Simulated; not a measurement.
# SbO2, PBE: a self-consistent calculation at fixed positions

Program: an electronic-structure code (development build), plane waves with its own PAW datasets. The cell is a known structure type with other elements put in, then strained and with its atoms displaced. It was generated, and needn't be a real material.

## Input

Lengths are in Å, energies in eV and positions fractional. Keys for the starting density, mixing and convergence are left out.

```yaml
crystal:
  lattice:
    - [0.147286, 2.599512, 2.606729]
    - [2.818479, 0.057492, 2.696523]
    - [2.873863, 2.744691, 0.002108]
  atoms:
    - { symbol: Sb, position: [0.031721, 0.961805, 0.063101] }
    - { symbol: O, position: [0.337217, 0.192894, 0.263152] }
    - { symbol: O, position: [0.817883, 0.727244, 0.762335] }
kpoints:
  mp_grid: { grid: [6, 6, 6], shift: [0.0, 0.5, 0.0] }
magnetization:
  spin_polarized: false
scf:
  occupations: { method: fermi_dirac, width: 0.026 }
  lower_state_search: "off"
hamiltonian:
  pseudopotentials: { kind: paw }
  xc: pbe
basis:
  ecutwfc: 420
```

## Result

- Free energy: -7617.0249 eV per cell, -2539.0083 eV per atom (its zero depends on the PAW datasets)
- Energy extrapolated to zero smearing: -7617.0229 eV per cell
- Valence electrons: 27
- k-points at the start of the run: 108
- Spin: not polarised

Electrons near each atom are the smooth valence density's integral over a sphere (radii in Å: Sb 1.40, O 0.95). The spheres may overlap, only waves up to 11 Å⁻¹ are summed, and the values aren't ionic charges.

| Atom | Electrons |
|---|---|
| Sb 1 | 12.94 |
| O 2 | 5.64 |
| O 3 | 5.59 |

Long-wave Fourier components of the smooth valence density, as its integral over the cell times exp(-iG·r), in electrons:

| h k l | d, Å | Re | Im |
|---|---|---|---|
| 0 0 1 | 3.177 | 8.43 | -3.48 |
| 1 1 1 | 3.175 | 8.20 | -3.04 |
| 0 1 0 | 3.093 | 9.68 | 2.38 |
| 1 0 0 | 2.956 | 7.98 | -1.53 |
| 0 1 1 | 2.765 | -0.24 | -2.71 |
| 1 1 0 | 2.648 | -0.08 | 2.24 |
| 1 0 1 | 2.637 | -0.37 | -0.03 |
| 1 1 2 | 1.985 | 9.77 | -6.31 |
| 1 2 1 | 1.948 | 11.4 | -1.03 |
| 0 1 -1 | 1.902 | 9.71 | 5.12 |
| 1 0 -1 | 1.879 | 10.4 | -1.10 |
| 1 -1 0 | 1.840 | 8.69 | -5.80 |
| 2 1 1 | 1.837 | 8.18 | -6.62 |
| 1 2 2 | 1.701 | 4.88 | -2.48 |

This state isn't known to be the ground state.
